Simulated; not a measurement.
# Ba2Hg2Ge2Se8, r2SCAN: a self-consistent calculation at fixed positions

Program: an electronic-structure code (development build), plane waves with its own PAW datasets. The cell matches entry 4002952 of the Crystallography Open Database, at 0.987 times its volume per atom.

## Input

Lengths are in Å, energies in eV and positions fractional. Keys for the starting density, mixing and convergence are left out.

```yaml
crystal:
  lattice:
    - [-11.204446, 0.0, 0.0]
    - [0.0, -5.491722, 3.327337]
    - [0.0, 5.491722, 3.327337]
  atoms:
    - { symbol: Ba, position: [0.0, 0.99968, 0.99968] }
    - { symbol: Ba, position: [0.5, 0.99968, 0.99968] }
    - { symbol: Hg, position: [0.75, 0.60214, 0.26426] }
    - { symbol: Hg, position: [0.25, 0.26426, 0.60214] }
    - { symbol: Ge, position: [0.75, 0.26324, 0.69656] }
    - { symbol: Ge, position: [0.25, 0.69656, 0.26324] }
    - { symbol: Se, position: [0.41699, 0.92513, 0.46627] }
    - { symbol: Se, position: [0.58301, 0.46627, 0.92513] }
    - { symbol: Se, position: [0.08301, 0.92513, 0.46627] }
    - { symbol: Se, position: [0.91699, 0.46627, 0.92513] }
    - { symbol: Se, position: [0.75, 0.89248, 0.69392] }
    - { symbol: Se, position: [0.25, 0.69392, 0.89248] }
    - { symbol: Se, position: [0.75, 0.18434, 0.30746] }
    - { symbol: Se, position: [0.25, 0.30746, 0.18434] }
kpoints:
  mp_grid: { grid: [2, 3, 3], shift: [0.0, 0.0, 0.0] }
magnetization:
  spin_polarized: false
scf:
  occupations: { method: fermi_dirac }
  lower_state_search: "off"
hamiltonian:
  pseudopotentials: { kind: paw }
  xc: r2scan
basis:
  ecutwfc: 500
```

## Result

- Free energy: -92028.7366 eV per cell, -6573.4812 eV per atom (its zero depends on the PAW datasets)
- Energy extrapolated to zero smearing: -92028.7366 eV per cell
- Valence electrons: 216
- k-points at the start of the run: 8
- Spin: not polarised

Electrons near each atom are the smooth valence density's integral over a sphere (radii in Å: Ba 1.40, Hg 1.40, Ge 1.40, Se 1.40). The spheres may overlap, only waves up to 11 Å⁻¹ are summed, and the values aren't ionic charges.

| Atom | Electrons |
|---|---|
| Ba 1 | 7.34 |
| Ba 2 | 7.34 |
| Hg 3 | 18.59 |
| Hg 4 | 18.59 |
| Ge 5 | 13.18 |
| Ge 6 | 13.18 |
| Se 7 | 15.08 |
| Se 8 | 15.08 |
| Se 9 | 15.08 |
| Se 10 | 15.08 |
| Se 11 | 15.15 |
| Se 12 | 15.15 |
| Se 13 | 15.11 |
| Se 14 | 15.11 |

Long-wave Fourier components of the smooth valence density, as its integral over the cell times exp(-iG·r), in electrons:

| h k l | d, Å | Re | Im |
|---|---|---|---|
| 0 0 1 | 5.691 | -2.00 | -4.65 |
| 0 1 0 | 5.691 | -2.00 | -4.65 |
| 2 0 0 | 5.602 | -73.1 | 0.00 |
| 0 1 -1 | 5.492 | -51.9 | 0.00 |
| 1 0 1 | 5.074 | -9.60 | 8.69 |
| 1 0 -1 | 5.074 | 9.60 | 8.69 |
| 1 1 0 | 5.074 | 9.60 | -8.69 |
| 1 -1 0 | 5.074 | -9.60 | -8.69 |
| 1 1 -1 | 4.931 | 18.3 | 0.00 |
| 1 -1 1 | 4.931 | -18.3 | 0.00 |
| 2 0 1 | 3.993 | 21.0 | 13.4 |
| 2 0 -1 | 3.993 | 21.0 | -13.4 |
| 2 1 0 | 3.993 | 21.0 | 13.4 |
| 2 -1 0 | 3.993 | 21.0 | -13.4 |

This state isn't known to be the ground state.
